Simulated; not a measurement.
# Sr, PBE: a self-consistent calculation at fixed positions

Program: an electronic-structure code (development build), plane waves with its own PAW datasets. The system is an isolated atom, molecule or cluster in a periodic box.

## Input

Lengths are in Å, energies in eV and positions fractional. Keys for the starting density, mixing and convergence are left out.

```yaml
crystal:
  lattice:
    - [5.273325, 0.0, 0.0]
    - [0.0, 7.602334, 0.0]
    - [0.0, 0.0, 9.113315]
  atoms:
    - { symbol: Sr, position: [0.479079, 0.665381, 0.218475] }
kpoints:
  mp_grid: { grid: [1, 1, 1], shift: [0.0, 0.0, 0.0] }
magnetization:
  spin_polarized: false
scf:
  occupations: { method: fermi_dirac }
  lower_state_search: "off"
hamiltonian:
  pseudopotentials: { kind: paw }
  xc: pbe
basis:
  ecutwfc: 420
```

## Result

- Free energy: -3543.9141 eV per cell, -3543.9141 eV per atom (its zero depends on the PAW datasets)
- Energy extrapolated to zero smearing: -3543.9141 eV per cell
- Valence electrons: 10
- k-points at the start of the run: 1
- Spin: not polarised

Electrons near each atom are the smooth valence density's integral over a sphere (radii in Å: Sr 1.40). The spheres may overlap, only waves up to 11 Å⁻¹ are summed, and the values aren't ionic charges.

| Atom | Electrons |
|---|---|
| Sr 1 | 7.84 |

Long-wave Fourier components of the smooth valence density, as its integral over the cell times exp(-iG·r), in electrons:

| h k l | d, Å | Re | Im |
|---|---|---|---|
| 0 0 1 | 9.113 | 1.74 | -8.65 |
| 0 1 0 | 7.602 | -4.22 | 7.17 |
| 0 1 1 | 5.838 | 5.63 | 5.04 |
| 0 1 -1 | 5.838 | -7.14 | -2.47 |
| 1 0 0 | 5.273 | -6.72 | -0.89 |
| 1 0 1 | 4.564 | -2.05 | 5.99 |
| 1 0 -1 | 4.564 | -0.42 | -6.32 |
| 0 0 2 | 4.557 | -6.17 | -2.58 |
| 1 1 0 | 4.333 | 3.78 | -4.84 |
| 1 -1 0 | 4.333 | 2.39 | 5.66 |
| 1 1 1 | 3.913 | -3.76 | -4.38 |
| 1 1 -1 | 3.913 | 5.16 | 2.59 |
| 1 -1 1 | 3.913 | 5.65 | -1.16 |
| 1 -1 -1 | 3.913 | -4.77 | 3.25 |

This state isn't known to be the ground state.
